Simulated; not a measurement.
# Si4S6, PBE: a self-consistent calculation at fixed positions

Program: an electronic-structure code (development build), plane waves with its own PAW datasets. The cell is a crystal's, with a point defect. It was generated, and needn't be a real material.

## Input

Lengths are in Å, energies in eV and positions fractional. Keys for the starting density, mixing and convergence are left out.

```yaml
crystal:
  lattice:
    - [0.0653, 3.490161, -0.033732]
    - [6.40273, -1.628047, 0.158864]
    - [0.584118, 0.098078, -8.594762]
  atoms:
    - { symbol: Si, position: [0.178704, 0.412022, 0.847145] }
    - { symbol: Si, position: [0.867253, 0.616803, 0.17257] }
    - { symbol: S, position: [0.585214, 0.214706, 0.538924] }
    - { symbol: Si, position: [0.374927, 0.756077, 0.461656] }
    - { symbol: Si, position: [0.018847, 0.044252, 0.71536] }
    - { symbol: S, position: [0.936334, 0.937466, 0.279938] }
    - { symbol: S, position: [0.773809, 0.556371, 0.673022] }
    - { symbol: S, position: [0.177695, 0.459547, 0.328353] }
    - { symbol: S, position: [0.451307, 0.766233, 0.969505] }
    - { symbol: S, position: [0.623657, 0.245284, 0.023988] }
kpoints:
  mp_grid: { grid: [5, 3, 2], shift: [0.5, 0.5, 0.5] }
magnetization:
  spin_polarized: false
scf:
  occupations: { method: fermi_dirac }
  lower_state_search: "off"
hamiltonian:
  pseudopotentials: { kind: paw }
  xc: pbe
basis:
  ecutwfc: 420
```

## Result

- Free energy: -7954.6343 eV per cell, -795.4634 eV per atom (its zero depends on the PAW datasets)
- Energy extrapolated to zero smearing: -7954.5842 eV per cell
- Valence electrons: 52
- k-points at the start of the run: 15
- Spin: not polarised

Electrons near each atom are the smooth valence density's integral over a sphere (radii in Å: Si 1.40, S 1.32). The spheres may overlap, only waves up to 11 Å⁻¹ are summed, and the values aren't ionic charges.

| Atom | Electrons |
|---|---|
| Si 1 | 3.14 |
| Si 2 | 3.33 |
| S 3 | 5.16 |
| Si 4 | 3.03 |
| Si 5 | 2.85 |
| S 6 | 5.22 |
| S 7 | 5.23 |
| S 8 | 5.45 |
| S 9 | 5.12 |
| S 10 | 5.14 |

Long-wave Fourier components of the smooth valence density, as its integral over the cell times exp(-iG·r), in electrons:

| h k l | d, Å | Re | Im |
|---|---|---|---|
| 0 0 1 | 8.604 | -1.11 | -1.49 |
| 0 1 0 | 6.427 | -4.80 | 0.02 |
| 0 1 1 | 5.264 | 2.84 | -0.06 |
| 0 1 -1 | 5.041 | -2.43 | 2.93 |
| 0 0 2 | 4.302 | 0.97 | 0.24 |
| 0 1 2 | 3.652 | -0.31 | -3.09 |
| 0 1 -2 | 3.503 | 3.35 | -2.77 |
| 1 0 0 | 3.397 | -1.26 | 2.90 |
| 1 -1 0 | 3.336 | -1.98 | -0.37 |
| 0 2 0 | 3.214 | -1.31 | 0.12 |
| 1 0 1 | 3.195 | -4.42 | -2.95 |
| 1 0 -1 | 3.126 | -0.40 | 3.04 |
| 1 -1 1 | 3.119 | 1.58 | 1.16 |
| 1 -1 -1 | 3.102 | -3.66 | 2.51 |

This state isn't known to be the ground state.
